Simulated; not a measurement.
# W3Al6, a composed functional: a self-consistent calculation at fixed positions

Program: an electronic-structure code (development build), plane waves with its own PAW datasets. The cell matches entry 1528542 of the Crystallography Open Database, at 0.976 times its volume per atom.

## Input

Lengths are in Å, energies in eV and positions fractional. Keys for the starting density, mixing and convergence are left out.

```yaml
crystal:
  lattice:
    - [4.70386, 0.0, 0.0]
    - [-2.35193, 4.073667, 0.0]
    - [0.0, 0.0, 6.552294]
  atoms:
    - { symbol: W, position: [0.5, 0.5, 0.1667] }
    - { symbol: W, position: [0.0, 0.5, 0.83337] }
    - { symbol: W, position: [0.5, 0.0, 0.50003] }
    - { symbol: Al, position: [0.8382, 0.1618, 0.1667] }
    - { symbol: Al, position: [0.6764, 0.8382, 0.83337] }
    - { symbol: Al, position: [0.8382, 0.6764, 0.50003] }
    - { symbol: Al, position: [0.1618, 0.8382, 0.1667] }
    - { symbol: Al, position: [0.3236, 0.1618, 0.83337] }
    - { symbol: Al, position: [0.1618, 0.3236, 0.50003] }
kpoints:
  mp_grid: { grid: [5, 5, 3], shift: [0.0, 0.0, 0.5] }
magnetization:
  spin_polarized: false
scf:
  occupations: { method: cold, width: 0.0611 }
  lower_state_search: "off"
hamiltonian:
  pseudopotentials: { kind: paw }
  xc:
    exchange: { pbe: { weight: 1.0, kappa: 0.54, mu: 0.1071 } }
    correlation: { pbe: { weight: 1.0, beta: 0.063 } }
basis:
  ecutwfc: 420
```

## Result

- Free energy: -33763.7905 eV per cell, -3751.5323 eV per atom (its zero depends on the PAW datasets)
- Energy extrapolated to zero smearing: -33763.7896 eV per cell
- Valence electrons: 60
- k-points at the start of the run: 10
- Spin: not polarised

Electrons near each atom are the smooth valence density's integral over a sphere (radii in Å: W 1.40, Al 1.40). The spheres may overlap, only waves up to 11 Å⁻¹ are summed, and the values aren't ionic charges.

| Atom | Electrons |
|---|---|
| W 1 | 12.67 |
| W 2 | 12.67 |
| W 3 | 12.67 |
| Al 4 | 2.75 |
| Al 5 | 2.75 |
| Al 6 | 2.75 |
| Al 7 | 2.75 |
| Al 8 | 2.75 |
| Al 9 | 2.75 |

Long-wave Fourier components of the smooth valence density, as its integral over the cell times exp(-iG·r), in electrons:

| h k l | d, Å | Re | Im |
|---|---|---|---|
| 0 1 0 | 4.074 | -8.20 | 0.00 |
| 1 0 0 | 4.074 | -8.20 | 0.00 |
| 1 -1 0 | 4.074 | -8.20 | 0.00 |
| 0 1 1 | 3.460 | -15.3 | 0.00 |
| 0 1 -1 | 3.460 | -15.3 | 0.00 |
| 1 0 1 | 3.460 | 7.67 | 13.3 |
| 1 0 -1 | 3.460 | 7.67 | -13.3 |
| 1 -1 1 | 3.460 | 7.67 | -13.3 |
| 1 -1 -1 | 3.460 | 7.67 | 13.3 |
| 0 1 2 | 2.553 | 11.4 | 0.00 |
| 0 1 -2 | 2.553 | 11.4 | 0.00 |
| 1 0 2 | 2.553 | -5.72 | 9.91 |
| 1 0 -2 | 2.553 | -5.72 | -9.91 |
| 1 -1 2 | 2.553 | -5.72 | -9.91 |

This state isn't known to be the ground state.
